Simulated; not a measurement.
# O4K2Co2F, PBE: a self-consistent calculation at fixed positions

Program: an electronic-structure code (development build), plane waves with its own PAW datasets. The cell is a crystal's, with a point defect. It was generated, and needn't be a real material.

## Input

Lengths are in Å, energies in eV and positions fractional. Keys for the starting density, mixing and convergence are left out.

```yaml
crystal:
  lattice:
    - [4.03157, 0.000355, 0.001762]
    - [0.000355, 4.027257, -0.000509]
    - [0.003655, -0.001057, 8.365455]
  atoms:
    - { symbol: O, position: [0.749609, 0.262008, 0.996356] }
    - { symbol: O, position: [0.256059, 0.753471, 0.999602] }
    - { symbol: K, position: [0.237282, 0.257242, 0.657654] }
    - { symbol: K, position: [0.754793, 0.753518, 0.34233] }
    - { symbol: Co, position: [0.24633, 0.258564, 0.07903] }
    - { symbol: Co, position: [0.745807, 0.745275, 0.919125] }
    - { symbol: O, position: [0.258329, 0.261374, 0.321809] }
    - { symbol: O, position: [0.755522, 0.743843, 0.677663] }
    - { symbol: F, position: [0.781219, 0.172907, 0.879052] }
kpoints:
  mp_grid: { grid: [5, 5, 2], shift: [0.5, 0.0, 0.5] }
magnetization:
  spin_polarized: false
scf:
  occupations: { method: fermi_dirac }
  lower_state_search: "off"
hamiltonian:
  pseudopotentials: { kind: paw }
  xc: pbe
basis:
  ecutwfc: 420
```

## Result

- Free energy: -16390.9040 eV per cell, -1821.2116 eV per atom (its zero depends on the PAW datasets)
- Energy extrapolated to zero smearing: -16390.7187 eV per cell
- Valence electrons: 83
- k-points at the start of the run: 25
- Spin: not polarised

Electrons near each atom are the smooth valence density's integral over a sphere (radii in Å: O 0.95, K 1.40, Co 1.39, F 0.96). The spheres may overlap, only waves up to 11 Å⁻¹ are summed, and the values aren't ionic charges.

| Atom | Electrons |
|---|---|
| O 1 | 7.03 |
| O 2 | 5.54 |
| K 3 | 7.85 |
| K 4 | 7.83 |
| Co 5 | 16.51 |
| Co 6 | 17.20 |
| O 7 | 5.46 |
| O 8 | 5.49 |
| F 9 | 7.84 |

Long-wave Fourier components of the smooth valence density, as its integral over the cell times exp(-iG·r), in electrons:

| h k l | d, Å | Re | Im |
|---|---|---|---|
| 0 0 1 | 8.366 | 30.6 | 4.89 |
| 0 0 2 | 4.183 | 13.9 | 6.23 |
| 1 0 0 | 4.032 | 1.49 | 5.57 |
| 0 1 0 | 4.027 | 0.54 | -4.88 |
| 1 0 1 | 3.633 | -16.0 | 4.76 |
| 1 0 -1 | 3.631 | 16.5 | 2.62 |
| 0 1 -1 | 3.629 | 9.79 | -5.22 |
| 0 1 1 | 3.628 | -7.86 | -1.71 |
| 1 0 2 | 2.904 | -28.3 | -0.18 |
| 0 1 -2 | 2.901 | 18.0 | -3.09 |
| 1 0 -2 | 2.901 | 27.6 | -0.09 |
| 0 1 2 | 2.901 | -18.7 | 2.49 |
| 1 1 0 | 2.849 | -29.3 | 1.15 |
| 1 -1 0 | 2.849 | 30.2 | 4.15 |

This state isn't known to be the ground state.
